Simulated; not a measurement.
# Tl3Y3Ge3, PBE: a self-consistent calculation at fixed positions

Program: an electronic-structure code (development build), plane waves with its own PAW datasets. The cell is a known structure type with other elements put in, then strained and with its atoms displaced. It was generated, and needn't be a real material.

## Input

Lengths are in Å, energies in eV and positions fractional. Keys for the starting density, mixing and convergence are left out.

```yaml
crystal:
  lattice:
    - [7.629963, 0.080897, -0.013131]
    - [-3.744922, 6.558489, -0.026287]
    - [-0.0076, -0.021956, 4.388348]
  atoms:
    - { symbol: Tl, position: [0.967313, 0.973616, 0.979274] }
    - { symbol: "Y", position: [0.603944, 0.999137, 0.017916] }
    - { symbol: "Y", position: [0.410093, 0.430921, 0.991493] }
    - { symbol: "Y", position: [0.97334, 0.563984, 0.02179] }
    - { symbol: Ge, position: [0.239783, 0.000382, 0.527449] }
    - { symbol: Ge, position: [0.762206, 0.774574, 0.477891] }
    - { symbol: Ge, position: [0.980828, 0.234892, 0.461504] }
    - { symbol: Tl, position: [0.312345, 0.657366, 0.505998] }
    - { symbol: Tl, position: [0.695117, 0.336774, 0.515863] }
kpoints:
  mp_grid: { grid: [3, 3, 4], shift: [0.0, 0.5, 0.5] }
magnetization:
  spin_polarized: false
scf:
  occupations: { method: fermi_dirac }
  lower_state_search: "off"
hamiltonian:
  pseudopotentials: { kind: paw }
  xc: pbe
basis:
  ecutwfc: 420
```

## Result

- Free energy: -58763.8612 eV per cell, -6529.3179 eV per atom (its zero depends on the PAW datasets)
- Energy extrapolated to zero smearing: -58763.7583 eV per cell
- Valence electrons: 114
- k-points at the start of the run: 18
- Spin: not polarised

Electrons near each atom are the smooth valence density's integral over a sphere (radii in Å: Tl 1.40, Y 1.40, Ge 1.40). The spheres may overlap, only waves up to 11 Å⁻¹ are summed, and the values aren't ionic charges.

| Atom | Electrons |
|---|---|
| Tl 1 | 11.55 |
| Y 2 | 8.85 |
| Y 3 | 8.77 |
| Y 4 | 8.88 |
| Ge 5 | 12.72 |
| Ge 6 | 12.87 |
| Ge 7 | 12.88 |
| Tl 8 | 11.48 |
| Tl 9 | 11.56 |

Long-wave Fourier components of the smooth valence density, as its integral over the cell times exp(-iG·r), in electrons:

| h k l | d, Å | Re | Im |
|---|---|---|---|
| 1 0 0 | 6.666 | 11.4 | 6.20 |
| 0 1 0 | 6.598 | 7.44 | 1.29 |
| 1 -1 0 | 6.545 | 5.16 | 3.86 |
| 0 0 1 | 4.388 | -21.5 | -1.32 |
| 1 1 0 | 3.846 | 9.36 | -4.97 |
| 2 -1 0 | 3.814 | 4.27 | 6.22 |
| 1 -2 0 | 3.776 | 10.4 | -11.4 |
| 1 0 -1 | 3.679 | -5.61 | 4.32 |
| 0 1 -1 | 3.671 | -1.03 | -0.38 |
| 1 0 1 | 3.652 | 1.76 | -0.65 |
| 1 -1 1 | 3.648 | 7.78 | 1.26 |
| 1 -1 -1 | 3.641 | -1.78 | -0.22 |
| 0 1 1 | 3.637 | -1.70 | 2.82 |
| 2 0 0 | 3.333 | -5.28 | 7.86 |

This state isn't known to be the ground state.
